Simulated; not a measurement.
# Hg2I3, PBE: a self-consistent calculation at fixed positions

Program: an electronic-structure code (development build), plane waves with its own PAW datasets. The cell is a crystal's, with a point defect. It was generated, and needn't be a real material.

## Input

Lengths are in Å, energies in eV and positions fractional. Keys for the starting density, mixing and convergence are left out.

```yaml
crystal:
  lattice:
    - [4.399887, -0.016396, 0.008975]
    - [-0.016396, 4.338347, -0.006119]
    - [0.025462, -0.01736, 12.419807]
  atoms:
    - { symbol: Hg, position: [0.967638, 0.042879, 0.985191] }
    - { symbol: Hg, position: [0.502174, 0.492987, 0.476397] }
    - { symbol: I, position: [0.02339, 0.448295, 0.150417] }
    - { symbol: I, position: [0.529198, 0.004399, 0.389313] }
    - { symbol: I, position: [0.515607, 0.956779, 0.858405] }
kpoints:
  mp_grid: { grid: [4, 4, 2], shift: [0.5, 0.0, 0.5] }
magnetization:
  spin_polarized: false
scf:
  occupations: { method: fermi_dirac }
hamiltonian:
  pseudopotentials: { kind: paw }
  xc: pbe
basis:
  ecutwfc: 420
```

## Result

- Free energy: -50164.1204 eV per cell, -10032.8241 eV per atom (its zero depends on the PAW datasets)
- Energy extrapolated to zero smearing: -50164.0777 eV per cell
- Valence electrons: 91
- k-points at the start of the run: 16
- Spin: not polarised

Electrons near each atom are the smooth valence density's integral over a sphere (radii in Å: Hg 1.40, I 1.40). The spheres may overlap, only waves up to 11 Å⁻¹ are summed, and the values aren't ionic charges.

| Atom | Electrons |
|---|---|
| Hg 1 | 18.59 |
| Hg 2 | 18.86 |
| I 3 | 15.06 |
| I 4 | 15.35 |
| I 5 | 15.12 |

Long-wave Fourier components of the smooth valence density, as its integral over the cell times exp(-iG·r), in electrons:

| h k l | d, Å | Re | Im |
|---|---|---|---|
| 0 0 1 | 12.420 | 7.50 | -12.1 |
| 0 0 2 | 6.210 | 29.1 | 23.2 |
| 1 0 0 | 4.400 | -13.3 | 5.15 |
| 0 1 0 | 4.338 | 12.5 | -5.93 |
| 1 0 1 | 4.152 | 37.8 | -7.54 |
| 1 0 -1 | 4.142 | 40.2 | 9.14 |
| 0 0 3 | 4.140 | -16.3 | -11.4 |
| 0 1 -1 | 4.099 | 26.4 | -17.9 |
| 0 1 1 | 4.092 | 14.8 | 11.2 |
| 1 0 2 | 3.597 | -8.58 | -31.3 |
| 1 0 -2 | 3.583 | 2.20 | 38.5 |
| 0 1 -2 | 3.561 | 8.43 | -34.8 |
| 0 1 2 | 3.552 | -2.20 | 27.2 |
| 0 0 4 | 3.105 | -5.07 | 17.6 |

This state isn't known to be the ground state.
